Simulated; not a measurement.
# Cd2Al4O8, r2SCAN: a self-consistent calculation at fixed positions

Program: an electronic-structure code (development build), plane waves with its own PAW datasets. The cell is a known structure type with other elements put in, then strained and with its atoms displaced. It was generated, and needn't be a real material. It carries a charge of +1 e.

## Input

Lengths are in Å, energies in eV and positions fractional. Keys for the starting density, mixing and convergence are left out.

```yaml
crystal:
  lattice:
    - [-0.062711, 3.958024, 4.283657]
    - [4.044234, 0.057393, 4.163553]
    - [4.175422, 3.969109, -0.073795]
  atoms:
    - { symbol: Cd, position: [0.097039, 0.136964, 0.136697] }
    - { symbol: Cd, position: [0.883775, 0.909811, 0.843127] }
    - { symbol: Al, position: [0.516331, 0.500643, 0.502334] }
    - { symbol: Al, position: [0.009508, 0.483584, 0.498677] }
    - { symbol: Al, position: [0.490242, 0.541585, 0.953259] }
    - { symbol: Al, position: [0.481737, 0.979198, 0.516576] }
    - { symbol: O, position: [0.25389, 0.252102, 0.292706] }
    - { symbol: O, position: [0.321559, 0.70618, 0.74132] }
    - { symbol: O, position: [0.28957, 0.254436, 0.707754] }
    - { symbol: O, position: [0.735798, 0.305657, 0.72251] }
    - { symbol: O, position: [0.752527, 0.231202, 0.257938] }
    - { symbol: O, position: [0.732958, 0.783754, 0.68862] }
    - { symbol: O, position: [0.280025, 0.715654, 0.232644] }
    - { symbol: O, position: [0.771624, 0.6918, 0.322328] }
kpoints:
  mp_grid: { grid: [4, 4, 4], shift: [0.0, 0.5, 0.5] }
magnetization:
  spin_polarized: false
scf:
  occupations: { method: fermi_dirac }
  lower_state_search: "off"
hamiltonian:
  pseudopotentials: { kind: paw }
  xc: r2scan
total_charge: 1
basis:
  ecutwfc: 500
```

## Result

- Free energy: -23264.9786 eV per cell, -1661.7842 eV per atom (its zero depends on the PAW datasets)
- Energy extrapolated to zero smearing: -23264.8995 eV per cell
- Valence electrons: 99
- k-points at the start of the run: 32
- Spin: not polarised

Electrons near each atom are the smooth valence density's integral over a sphere (radii in Å: Cd 1.40, Al 1.40, O 0.95). The spheres may overlap, only waves up to 11 Å⁻¹ are summed, and the values aren't ionic charges.

| Atom | Electrons |
|---|---|
| Cd 1 | 19.98 |
| Cd 2 | 19.30 |
| Al 3 | 3.76 |
| Al 4 | 4.22 |
| Al 5 | 4.34 |
| Al 6 | 4.30 |
| O 7 | 5.88 |
| O 8 | 6.09 |
| O 9 | 5.81 |
| O 10 | 6.03 |
| O 11 | 5.91 |
| O 12 | 5.90 |
| O 13 | 5.80 |
| O 14 | 5.92 |

Long-wave Fourier components of the smooth valence density, as the integral over the cell of the density times exp(-iG·r), in electrons:

| h k l | d, Å | Re | Im |
|---|---|---|---|
| 0 0 1 | 4.819 | 8.93 | 2.03 |
| 1 0 0 | 4.799 | 18.2 | 2.20 |
| 1 1 1 | 4.715 | -13.0 | 0.99 |
| 0 1 0 | 4.625 | 17.2 | -3.62 |
| 1 1 0 | 4.257 | 5.85 | -1.80 |
| 0 1 1 | 4.137 | -1.94 | 0.29 |
| 1 0 1 | 3.934 | -0.83 | -7.59 |
| 1 0 -1 | 3.038 | 27.1 | 1.20 |
| 2 1 1 | 2.907 | -26.8 | -0.26 |
| 1 2 1 | 2.901 | -26.5 | 1.11 |
| 1 1 2 | 2.876 | -28.7 | -3.53 |
| 0 1 -1 | 2.872 | 26.2 | -5.04 |
| 1 -1 0 | 2.827 | 26.4 | 7.10 |
| 2 1 0 | 2.578 | -11.6 | 0.64 |

This state isn't known to be the ground state.
